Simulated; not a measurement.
# Ge6V2, r2SCAN: a self-consistent calculation at fixed positions

Program: an electronic-structure code (development build), plane waves with its own PAW datasets. The cell matches entry 1539272 of the Crystallography Open Database, at 1.028 times its volume per atom.

## Input

Lengths are in Å, energies in eV and positions fractional. Keys for the starting density, mixing and convergence are left out.

```yaml
crystal:
  lattice:
    - [4.811755, 0.0, 0.0]
    - [0.0, 4.811755, 0.0]
    - [0.0, 0.0, 4.811755]
  atoms:
    - { symbol: Ge, position: [0.25, 0.0, 0.5] }
    - { symbol: Ge, position: [0.5, 0.75, 0.0] }
    - { symbol: Ge, position: [0.75, 0.0, 0.5] }
    - { symbol: Ge, position: [0.5, 0.25, 0.0] }
    - { symbol: Ge, position: [0.0, 0.5, 0.75] }
    - { symbol: Ge, position: [0.0, 0.5, 0.25] }
    - { symbol: V, position: [0.0, 0.0, 0.0] }
    - { symbol: V, position: [0.5, 0.5, 0.5] }
kpoints:
  mp_grid: { grid: [4, 4, 4], shift: [0.5, 0.5, 0.5] }
magnetization:
  spin_polarized: false
scf:
  occupations: { method: fermi_dirac }
  lower_state_search: "off"
hamiltonian:
  pseudopotentials: { kind: paw }
  xc: r2scan
basis:
  ecutwfc: 500
```

## Result

- Free energy: -31647.7451 eV per cell, -3955.9681 eV per atom (its zero depends on the PAW datasets)
- Energy extrapolated to zero smearing: -31647.5968 eV per cell
- Valence electrons: 110
- k-points at the start of the run: 4
- Spin: not polarised

Electrons near each atom are the smooth valence density's integral over a sphere (radii in Å: Ge 1.40, V 1.40). The spheres may overlap, only waves up to 11 Å⁻¹ are summed, and the values aren't ionic charges.

| Atom | Electrons |
|---|---|
| Ge 1 | 13.33 |
| Ge 2 | 13.33 |
| Ge 3 | 13.33 |
| Ge 4 | 13.33 |
| Ge 5 | 13.33 |
| Ge 6 | 13.33 |
| V 7 | 12.59 |
| V 8 | 12.59 |

Long-wave Fourier components of the smooth valence density, as its integral over the cell times exp(-iG·r), in electrons:

| h k l | d, Å | Re | Im |
|---|---|---|---|
| 0 1 1 | 3.402 | -2.43 | 0.00 |
| 0 1 -1 | 3.402 | -2.43 | 0.00 |
| 1 0 1 | 3.402 | -2.43 | 0.00 |
| 1 0 -1 | 3.402 | -2.43 | 0.00 |
| 1 1 0 | 3.402 | -2.43 | 0.00 |
| 1 -1 0 | 3.402 | -2.43 | 0.00 |
| 0 0 2 | 2.406 | 30.6 | 0.00 |
| 0 2 0 | 2.406 | 30.6 | 0.00 |
| 2 0 0 | 2.406 | 30.6 | 0.00 |
| 0 1 2 | 2.152 | 31.0 | 0.00 |
| 0 1 -2 | 2.152 | 31.0 | 0.00 |
| 0 2 1 | 2.152 | -31.0 | 0.00 |
| 0 2 -1 | 2.152 | -31.0 | 0.00 |
| 1 0 2 | 2.152 | -31.0 | 0.00 |

This state isn't known to be the ground state.
